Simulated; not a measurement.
# Nd2N2, PBE +U: a self-consistent calculation at fixed positions

Program: an electronic-structure code (development build), plane waves with its own PAW datasets. The cell is a known structure type with other elements put in, at an estimated volume. It was generated, and needn't be a real material.

## Input

Lengths are in Å, energies in eV and positions fractional. Keys for the starting density, mixing and convergence are left out.

```yaml
crystal:
  lattice:
    - [2.629856, 2.629856, 5.259712]
    - [5.259712, 2.629856, 2.629856]
    - [2.629856, 5.259712, 2.629856]
  atoms:
    - { symbol: Nd, position: [0.0, 0.0, 0.0], spin: 3.0 }
    - { symbol: Nd, position: [0.5, 0.5, 0.5], spin: -3.0 }
    - { symbol: "N", position: [0.25, 0.25, 0.25] }
    - { symbol: "N", position: [0.75, 0.75, 0.75] }
kpoints:
  mp_grid: { grid: [6, 6, 6], shift: [0.0, 0.0, 0.0] }
magnetization:
  spin_polarized: true
scf:
  occupations: { method: gaussian, width: 0.0408 }
hamiltonian:
  pseudopotentials: { kind: paw }
  xc: pbe
  hubbard:
    projectors: all-electron-ortho-atomic
    sites:
      - { species: Nd, l: f, u_eff: 3.05 }
      - { species: "N", l: p, u_eff: 0.0 }
    v: [{ species: [Nd, "N"], l: [f, p], v: 0.67, r_cut: 3.156 }]
basis:
  ecutwfc: 420
```

## Result

- Free energy: -15434.3825 eV per cell, -3858.5956 eV per atom (its zero depends on the PAW datasets)
- Energy extrapolated to zero smearing: -15434.3825 eV per cell
- Valence electrons: 38
- k-points at the start of the run: 32
- Spin: collinear
- Total spin moment of the cell: about 0.0 μB

Electrons near each atom are the smooth valence density's integral over a sphere (radii in Å: Nd 1.40, N 1.02). The spheres may overlap, only waves up to 11 Å⁻¹ are summed, and the values aren't ionic charges. The spin moments are the program's own, from other spheres that don't overlap.

| Atom | Electrons | Spin moment, μB |
|---|---|---|
| Nd 1 | 11.48 | 2.97 |
| Nd 2 | 11.48 | -2.97 |
| N 3 | 4.70 | 0.00 |
| N 4 | 4.70 | 0.00 |

Long-wave Fourier components of the smooth valence density, as its integral over the cell times exp(-iG·r), in electrons:

| h k l | d, Å | Re | Im |
|---|---|---|---|
| 0 1 1 | 3.037 | 6.21 | 0.00 |
| 1 0 1 | 3.037 | 6.21 | 0.00 |
| 1 1 0 | 3.037 | 6.21 | 0.00 |
| 2 2 2 | 3.037 | 6.21 | 0.00 |
| 1 1 2 | 2.630 | 17.1 | 0.00 |
| 2 1 1 | 2.630 | 17.1 | 0.00 |
| 1 2 1 | 2.630 | 17.1 | 0.00 |
| 1 0 -1 | 1.860 | 8.50 | 0.00 |
| 0 1 -1 | 1.860 | 8.50 | 0.00 |
| 1 -1 0 | 1.860 | 8.50 | 0.00 |
| 2 3 3 | 1.860 | 8.50 | 0.00 |
| 3 3 2 | 1.860 | 8.50 | 0.00 |
| 3 2 3 | 1.860 | 8.50 | 0.00 |
| 0 0 2 | 1.586 | 0.57 | 0.00 |

This state isn't known to be the ground state. An open f shell has many self-consistent states, and a run often ends in a higher one.
